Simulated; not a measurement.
# O3ClRb, r2SCAN: a self-consistent calculation at fixed positions

Program: an electronic-structure code (development build), plane waves with its own PAW datasets. The cell is a known structure type with other elements put in, at an estimated volume. It was generated, and needn't be a real material.

## Input

Lengths are in Å, energies in eV and positions fractional. Keys for the starting density, mixing and convergence are left out.

```yaml
crystal:
  lattice:
    - [4.448714, 0.0, 0.0]
    - [0.372264, 4.433108, 0.0]
    - [0.372264, 0.342311, 4.419875]
  atoms:
    - { symbol: O, position: [0.625, 0.625, 0.125] }
    - { symbol: O, position: [0.125, 0.625, 0.625] }
    - { symbol: O, position: [0.625, 0.125, 0.625] }
    - { symbol: Cl, position: [0.5, 0.5, 0.5] }
    - { symbol: Rb, position: [0.0, 0.0, 0.0] }
kpoints:
  mp_grid: { grid: [4, 4, 4], shift: [0.0, 0.0, 0.0] }
magnetization:
  spin_polarized: false
scf:
  occupations: { method: fermi_dirac }
  lower_state_search: "off"
hamiltonian:
  pseudopotentials: { kind: paw }
  xc: r2scan
basis:
  ecutwfc: 500
```

## Result

- Free energy: -6059.6163 eV per cell, -1211.9233 eV per atom (its zero depends on the PAW datasets)
- Energy extrapolated to zero smearing: -6059.6155 eV per cell
- Valence electrons: 34
- k-points at the start of the run: 13
- Spin: not polarised

Electrons near each atom are the smooth valence density's integral over a sphere (radii in Å: O 0.95, Cl 1.28, Rb 1.40). The spheres may overlap, only waves up to 11 Å⁻¹ are summed, and the values aren't ionic charges.

| Atom | Electrons |
|---|---|
| O 1 | 5.50 |
| O 2 | 5.50 |
| O 3 | 5.50 |
| Cl 4 | 6.58 |
| Rb 5 | 7.55 |

Long-wave Fourier components of the smooth valence density, as its integral over the cell times exp(-iG·r), in electrons:

| h k l | d, Å | Re | Im |
|---|---|---|---|
| 1 0 0 | 4.420 | -2.36 | 3.75 |
| 0 1 0 | 4.420 | -2.36 | 3.75 |
| 0 0 1 | 4.420 | -2.36 | 3.75 |
| 1 1 0 | 3.253 | 8.15 | 4.45 |
| 0 1 1 | 3.253 | 8.15 | 4.45 |
| 1 0 1 | 3.253 | 8.15 | 4.45 |
| 1 0 -1 | 3.011 | 2.80 | 0.00 |
| 1 -1 0 | 3.011 | 2.80 | 0.00 |
| 0 1 -1 | 3.011 | 2.80 | 0.00 |
| 1 1 1 | 2.775 | -7.64 | -8.68 |
| 1 1 -1 | 2.489 | 8.87 | -8.08 |
| 1 -1 1 | 2.489 | 8.87 | -8.08 |
| 1 -1 -1 | 2.489 | 8.87 | 8.08 |
| 2 0 0 | 2.210 | 4.22 | -10.1 |

This state isn't known to be the ground state.
